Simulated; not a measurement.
# TeO2Ta2V2Rh6, a composed functional: a self-consistent calculation at fixed positions

Program: an electronic-structure code (development build), plane waves with its own PAW datasets. The cell is a stack of two films. It was generated, and needn't be a real material.

## Input

Lengths are in Å, energies in eV and positions fractional. Keys for the starting density, mixing and convergence are left out.

```yaml
crystal:
  lattice:
    - [3.752336, 0.038923, 0.024636]
    - [-0.038923, -3.753187, 0.017722]
    - [0.092488, -0.066532, 14.320428]
  atoms:
    - { symbol: Te, position: [0.191966, 0.689178, 0.336059] }
    - { symbol: O, position: [0.68161, 0.761511, 0.140057] }
    - { symbol: O, position: [0.189281, 0.199654, 0.133024] }
    - { symbol: Ta, position: [0.196237, 0.67789, 0.063064] }
    - { symbol: Ta, position: [0.673017, 0.2096, 0.220173] }
    - { symbol: V, position: [0.054217, 0.150988, 0.624566] }
    - { symbol: V, position: [0.039857, 0.188823, 0.895986] }
    - { symbol: Rh, position: [0.565225, 0.161167, 0.477766] }
    - { symbol: Rh, position: [0.547054, 0.168064, 0.75277] }
    - { symbol: Rh, position: [0.058873, 0.626607, 0.481562] }
    - { symbol: Rh, position: [0.05389, 0.646822, 0.746647] }
    - { symbol: Rh, position: [0.529597, 0.639709, 0.615294] }
    - { symbol: Rh, position: [0.596863, 0.683478, 0.898815] }
kpoints:
  mp_grid: { grid: [5, 5, 2], shift: [0.5, 0.5, 0.5] }
magnetization:
  spin_polarized: false
scf:
  occupations: { method: fermi_dirac }
  lower_state_search: "off"
hamiltonian:
  pseudopotentials: { kind: paw }
  xc: { exchange: rpbe, correlation: lyp }
basis:
  ecutwfc: 420
```

## Result

- Free energy: -72269.8298 eV per cell, -5559.2177 eV per atom (its zero depends on the PAW datasets)
- Energy extrapolated to zero smearing: -72269.6443 eV per cell
- Valence electrons: 182
- k-points at the start of the run: 25
- Spin: not polarised

Electrons near each atom are the smooth valence density's integral over a sphere (radii in Å: Te 1.40, O 0.95, Ta 1.40, V 1.40, Rh 1.40). The spheres may overlap, only waves up to 11 Å⁻¹ are summed, and the values aren't ionic charges.

| Atom | Electrons |
|---|---|
| Te 1 | 14.56 |
| O 2 | 5.78 |
| O 3 | 5.78 |
| Ta 4 | 11.07 |
| Ta 5 | 11.04 |
| V 6 | 12.40 |
| V 7 | 12.10 |
| Rh 8 | 16.28 |
| Rh 9 | 16.48 |
| Rh 10 | 16.87 |
| Rh 11 | 16.52 |
| Rh 12 | 16.52 |
| Rh 13 | 16.31 |

Long-wave Fourier components of the smooth valence density, as its integral over the cell times exp(-iG·r), in electrons:

| h k l | d, Å | Re | Im |
|---|---|---|---|
| 0 0 1 | 14.319 | -17.4 | 27.2 |
| 0 0 2 | 7.160 | -2.22 | -3.85 |
| 0 0 3 | 4.773 | -16.8 | -3.25 |
| 0 1 0 | 3.752 | -11.2 | 11.8 |
| 1 0 0 | 3.752 | -1.60 | -7.05 |
| 1 0 1 | 3.641 | -5.19 | 0.92 |
| 0 1 1 | 3.638 | 6.08 | -0.38 |
| 0 1 -1 | 3.621 | 1.23 | 3.61 |
| 1 0 -1 | 3.617 | 6.83 | 6.19 |
| 0 0 4 | 3.580 | -3.15 | 12.1 |
| 1 0 2 | 3.341 | 1.96 | -0.37 |
| 0 1 2 | 3.337 | -9.67 | 5.32 |
| 0 1 -2 | 3.311 | 0.71 | 10.1 |
| 1 0 -2 | 3.305 | 1.76 | -7.96 |

This state isn't known to be the ground state.
